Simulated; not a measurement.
# O3VLa, PBE +U: a self-consistent calculation at fixed positions

Program: an electronic-structure code (development build), plane waves with its own PAW datasets. The cell is a crystal's, with a point defect. It was generated, and needn't be a real material.

## Input

Lengths are in Å, energies in eV and positions fractional. Keys for the starting density, mixing and convergence are left out.

```yaml
crystal:
  lattice:
    - [4.126042, -0.082993, 0.002384]
    - [-0.082993, 3.802816, -0.013133]
    - [0.002384, -0.013133, 3.855999]
  atoms:
    - { symbol: O, position: [0.506073, 0.503006, 0.9866] }
    - { symbol: O, position: [0.01464, 0.503666, 0.498039] }
    - { symbol: V, position: [0.505485, 0.008965, 0.49645] }
    - { symbol: La, position: [0.001503, 0.028323, 0.995628] }
    - { symbol: O, position: [0.513951, 0.495146, 0.504156] }
kpoints:
  mp_grid: { grid: [5, 5, 5], shift: [0.0, 0.5, 0.5] }
magnetization:
  spin_polarized: true
scf:
  occupations: { method: fermi_dirac, width: 0.0593 }
hamiltonian:
  pseudopotentials: { kind: paw }
  xc: pbe
  hubbard:
    projectors: all-electron-ortho-atomic
    sites: [{ species: V, l: d, u_eff: 6.58 }]
basis:
  ecutwfc: 420
```

## Result

- Free energy: -10856.4629 eV per cell, -2171.2926 eV per atom (its zero depends on the PAW datasets)
- Energy extrapolated to zero smearing: -10856.4540 eV per cell
- Valence electrons: 42
- k-points at the start of the run: 63
- Spin: collinear
- Total spin moment of the cell: about 3.0 μB

Electrons near each atom are the smooth valence density's integral over a sphere (radii in Å: O 0.95, V 1.40, La 1.40). The spheres may overlap, only waves up to 11 Å⁻¹ are summed, and the values aren't ionic charges. The spin moments are the program's own, from other spheres that don't overlap.

| Atom | Electrons | Spin moment, μB |
|---|---|---|
| O 1 | 5.49 | -0.10 |
| O 2 | 5.51 | -0.06 |
| V 3 | 12.73 | 2.03 |
| La 4 | 8.33 | 0.17 |
| O 5 | 5.65 | -0.32 |

Eigenvalues of the Hubbard occupation matrices (spin up; spin down):

- V 3 3d: 0.08 0.46 0.91 0.93 0.96; 0.02 0.03 0.04 0.06 0.17

Long-wave Fourier components of the smooth valence density, as the integral over the cell of the density times exp(-iG·r), in electrons:

| h k l | d, Å | Re | Im |
|---|---|---|---|
| 1 0 0 | 4.123 | -8.88 | 0.46 |
| 0 0 1 | 3.856 | -9.01 | 0.41 |
| 0 1 0 | 3.800 | 0.18 | -1.50 |
| 1 -1 0 | 2.855 | -0.33 | 0.15 |
| 1 0 1 | 2.818 | 7.36 | -0.35 |
| 1 0 -1 | 2.815 | 7.21 | 0.10 |
| 1 1 0 | 2.738 | -0.46 | 0.10 |
| 0 1 -1 | 2.716 | -0.44 | 0.44 |
| 0 1 1 | 2.697 | -0.47 | -0.50 |
| 1 -1 1 | 2.301 | 12.6 | 1.26 |
| 1 -1 -1 | 2.288 | 12.4 | 0.00 |
| 1 1 -1 | 2.237 | 11.9 | -1.98 |
| 1 1 1 | 2.228 | 12.0 | -0.76 |
| 2 0 0 | 2.062 | 16.7 | -1.80 |

This state isn't known to be the ground state.
